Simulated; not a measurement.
# KNi2In9, PBE: a self-consistent calculation at fixed positions

Program: an electronic-structure code (development build), plane waves with its own PAW datasets. The cell is strained, with displaced atoms. It was generated, and needn't be a real material.

## Input

Lengths are in Å, energies in eV and positions fractional. Keys for the starting density, mixing and convergence are left out.

```yaml
crystal:
  lattice:
    - [4.400873, 7.606351, -0.000114]
    - [-4.399771, 7.605715, 0.011229]
    - [-0.005468, 0.003093, 4.246334]
  atoms:
    - { symbol: K, position: [0.980371, 0.037508, 0.991412] }
    - { symbol: Ni, position: [0.316258, 0.35837, 0.967003] }
    - { symbol: Ni, position: [0.65802, 0.67386, 0.042069] }
    - { symbol: In, position: [0.171155, 0.24666, 0.488896] }
    - { symbol: In, position: [0.788842, 0.429204, 0.460162] }
    - { symbol: In, position: [0.55582, 0.220428, 0.532549] }
    - { symbol: In, position: [0.771252, 0.811904, 0.493213] }
    - { symbol: In, position: [0.212396, 0.566116, 0.486755] }
    - { symbol: In, position: [0.403916, 0.827279, 0.479772] }
    - { symbol: In, position: [0.003881, 0.479271, 0.012964] }
    - { symbol: In, position: [0.470172, 0.536534, 0.032549] }
    - { symbol: In, position: [0.534313, 0.965453, 0.955521] }
kpoints:
  mp_grid: { grid: [3, 3, 4], shift: [0.5, 0.0, 0.5] }
magnetization:
  spin_polarized: false
scf:
  occupations: { method: fermi_dirac }
  lower_state_search: "off"
hamiltonian:
  pseudopotentials: { kind: paw }
  xc: pbe
basis:
  ecutwfc: 420
```

## Result

- Free energy: -63597.1301 eV per cell, -5299.7608 eV per atom (its zero depends on the PAW datasets)
- Energy extrapolated to zero smearing: -63597.0371 eV per cell
- Valence electrons: 162
- k-points at the start of the run: 18
- Spin: not polarised

Electrons near each atom are the smooth valence density's integral over a sphere (radii in Å: K 1.40, Ni 1.38, In 1.40). The spheres may overlap, only waves up to 11 Å⁻¹ are summed, and the values aren't ionic charges.

| Atom | Electrons |
|---|---|
| K 1 | 7.82 |
| Ni 2 | 17.79 |
| Ni 3 | 17.94 |
| In 4 | 11.54 |
| In 5 | 11.53 |
| In 6 | 11.50 |
| In 7 | 11.54 |
| In 8 | 11.55 |
| In 9 | 11.50 |
| In 10 | 11.69 |
| In 11 | 11.59 |
| In 12 | 11.71 |

Long-wave Fourier components of the smooth valence density, as its integral over the cell times exp(-iG·r), in electrons:

| h k l | d, Å | Re | Im |
|---|---|---|---|
| 1 0 0 | 7.618 | -27.7 | -1.65 |
| 0 1 0 | 7.617 | -31.6 | 1.38 |
| 1 1 0 | 7.606 | -32.7 | -2.27 |
| 1 -1 0 | 4.400 | 19.6 | 20.8 |
| 2 1 0 | 4.394 | 21.9 | -5.91 |
| 1 2 0 | 4.393 | 22.4 | -4.45 |
| 0 0 1 | 4.246 | 7.69 | -4.12 |
| 2 0 0 | 3.809 | -4.39 | -4.56 |
| 0 2 0 | 3.809 | 1.30 | 12.3 |
| 2 2 0 | 3.803 | -8.87 | 0.92 |
| 0 1 1 | 3.714 | -4.89 | 11.6 |
| 1 0 -1 | 3.711 | -15.3 | 2.63 |
| 1 1 1 | 3.710 | -17.7 | -3.92 |
| 1 0 1 | 3.707 | -4.97 | -1.26 |

This state isn't known to be the ground state.
